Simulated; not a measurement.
# Mn6Ge6Hf, PBE: a self-consistent calculation at fixed positions

Program: an electronic-structure code (development build), plane waves with its own PAW datasets. The cell is a crystal's, with a point defect. It was generated, and needn't be a real material.

## Input

Lengths are in Å, energies in eV and positions fractional. Keys for the starting density, mixing and convergence are left out.

```yaml
crystal:
  lattice:
    - [2.656498, 4.484996, 0.045674]
    - [-2.629802, 4.469583, 0.054522]
    - [-0.013944, 0.091171, 8.281551]
  atoms:
    - { symbol: Mn, position: [0.526696, 0.471866, 0.254307] }
    - { symbol: Mn, position: [0.484738, 0.027809, 0.2503] }
    - { symbol: Mn, position: [0.990807, 0.484597, 0.268478] }
    - { symbol: Mn, position: [0.035698, 0.522765, 0.750144] }
    - { symbol: Mn, position: [0.486497, 0.015757, 0.753605] }
    - { symbol: Mn, position: [0.492378, 0.500695, 0.747193] }
    - { symbol: Ge, position: [0.339787, 0.33858, 0.487892] }
    - { symbol: Ge, position: [0.678266, 0.68309, 0.494562] }
    - { symbol: Hf, position: [0.018643, 0.976195, 0.481819] }
    - { symbol: Ge, position: [0.00414, 0.996153, 0.149123] }
    - { symbol: Ge, position: [0.006431, 0.007282, 0.829054] }
    - { symbol: Ge, position: [0.326869, 0.361104, 0.009347] }
    - { symbol: Ge, position: [0.71883, 0.65849, 0.987731] }
kpoints:
  mp_grid: { grid: [4, 4, 2], shift: [0.5, 0.5, 0.0] }
magnetization:
  spin_polarized: false
scf:
  occupations: { method: fermi_dirac }
  lower_state_search: "off"
hamiltonian:
  pseudopotentials: { kind: paw }
  xc: pbe
basis:
  ecutwfc: 420
```

## Result

- Free energy: -64884.7638 eV per cell, -4991.1357 eV per atom (its zero depends on the PAW datasets)
- Energy extrapolated to zero smearing: -64884.4239 eV per cell
- Valence electrons: 200
- k-points at the start of the run: 16
- Spin: not polarised

Electrons near each atom are the smooth valence density's integral over a sphere (radii in Å: Mn 1.40, Ge 1.40, Hf 1.40). The spheres may overlap, only waves up to 11 Å⁻¹ are summed, and the values aren't ionic charges.

| Atom | Electrons |
|---|---|
| Mn 1 | 14.82 |
| Mn 2 | 14.78 |
| Mn 3 | 14.85 |
| Mn 4 | 14.86 |
| Mn 5 | 14.69 |
| Mn 6 | 14.74 |
| Ge 7 | 13.31 |
| Ge 8 | 13.21 |
| Hf 9 | 23.84 |
| Ge 10 | 12.96 |
| Ge 11 | 12.99 |
| Ge 12 | 13.09 |
| Ge 13 | 13.00 |

Long-wave Fourier components of the smooth valence density, as its integral over the cell times exp(-iG·r), in electrons:

| h k l | d, Å | Re | Im |
|---|---|---|---|
| 0 0 1 | 8.280 | -12.1 | -2.94 |
| 1 0 0 | 4.564 | 0.15 | -4.42 |
| 0 1 0 | 4.540 | -5.50 | -0.53 |
| 1 1 0 | 4.476 | -5.03 | 8.31 |
| 0 0 2 | 4.140 | -17.9 | 9.99 |
| 1 0 1 | 4.011 | -1.82 | 1.12 |
| 0 1 1 | 4.005 | -15.2 | -3.87 |
| 1 0 -1 | 3.983 | -9.71 | 3.31 |
| 1 1 1 | 3.975 | -11.1 | -0.62 |
| 0 1 -1 | 3.957 | -1.98 | -1.87 |
| 1 1 -1 | 3.902 | -4.49 | 0.86 |
| 0 1 2 | 3.081 | 7.79 | 7.88 |
| 1 0 2 | 3.079 | 12.9 | 5.99 |
| 1 1 2 | 3.074 | 10.0 | -0.96 |

This state isn't known to be the ground state.
